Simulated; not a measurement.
# Y2As2O8, r2SCAN: a self-consistent calculation at fixed positions

Program: an electronic-structure code (development build), plane waves with its own PAW datasets. The cell matches entry 1010919 of the Crystallography Open Database, at 1.031 times its volume per atom.

## Input

Lengths are in Å, energies in eV and positions fractional. Keys for the starting density, mixing and convergence are left out.

```yaml
crystal:
  lattice:
    - [-3.48021, 3.48021, 3.166537]
    - [3.48021, -3.48021, 3.166537]
    - [3.48021, 3.48021, -3.166537]
  atoms:
    - { symbol: "Y", position: [0.0, 0.0, 0.0] }
    - { symbol: "Y", position: [0.75, 0.25, 0.5] }
    - { symbol: As, position: [0.5, 0.5, 0.0] }
    - { symbol: As, position: [0.25, 0.75, 0.5] }
    - { symbol: O, position: [0.477, 0.301, 0.176] }
    - { symbol: O, position: [0.051, 0.375, 0.324] }
    - { symbol: O, position: [0.125, 0.301, 0.824] }
    - { symbol: O, position: [0.051, 0.727, 0.676] }
    - { symbol: O, position: [0.273, 0.949, 0.324] }
    - { symbol: O, position: [0.699, 0.523, 0.824] }
    - { symbol: O, position: [0.625, 0.949, 0.676] }
    - { symbol: O, position: [0.699, 0.875, 0.176] }
kpoints:
  mp_grid: { grid: [4, 4, 4], shift: [0.5, 0.5, 0.5] }
magnetization:
  spin_polarized: false
scf:
  occupations: { method: cold, width: 0.0289 }
  lower_state_search: "off"
hamiltonian:
  pseudopotentials: { kind: paw }
  xc: r2scan
basis:
  ecutwfc: 500
```

## Result

- Free energy: -22006.2894 eV per cell, -1833.8574 eV per atom (its zero depends on the PAW datasets)
- Energy extrapolated to zero smearing: -22006.2894 eV per cell
- Valence electrons: 100
- k-points at the start of the run: 11
- Spin: not polarised

Electrons near each atom are the smooth valence density's integral over a sphere (radii in Å: Y 1.40, As 1.40, O 0.95). The spheres may overlap, only waves up to 11 Å⁻¹ are summed, and the values aren't ionic charges.

| Atom | Electrons |
|---|---|
| Y 1 | 9.09 |
| Y 2 | 9.09 |
| As 3 | 15.91 |
| As 4 | 15.91 |
| O 5 | 5.80 |
| O 6 | 5.80 |
| O 7 | 5.80 |
| O 8 | 5.80 |
| O 9 | 5.80 |
| O 10 | 5.80 |
| O 11 | 5.80 |
| O 12 | 5.80 |

Long-wave Fourier components of the smooth valence density, as its integral over the cell times exp(-iG·r), in electrons:

| h k l | d, Å | Re | Im |
|---|---|---|---|
| 0 1 0 | 4.684 | -3.69 | 3.69 |
| 0 1 -1 | 4.684 | -3.69 | -3.69 |
| 1 0 0 | 4.684 | -3.69 | -3.69 |
| 1 0 -1 | 4.684 | -3.69 | 3.69 |
| 1 -1 1 | 3.480 | 41.3 | 0.00 |
| 1 -1 -1 | 3.480 | 41.3 | 0.00 |
| 0 1 1 | 2.794 | -12.6 | -12.6 |
| 0 1 -2 | 2.794 | -12.6 | 12.6 |
| 1 0 1 | 2.794 | -12.6 | 12.6 |
| 1 0 -2 | 2.794 | -12.6 | -12.6 |
| 1 -2 0 | 2.794 | -12.6 | 12.6 |
| 1 -2 1 | 2.794 | -12.6 | -12.6 |
| 2 -1 0 | 2.794 | -12.6 | 12.6 |
| 2 -1 -1 | 2.794 | -12.6 | -12.6 |

This state isn't known to be the ground state.
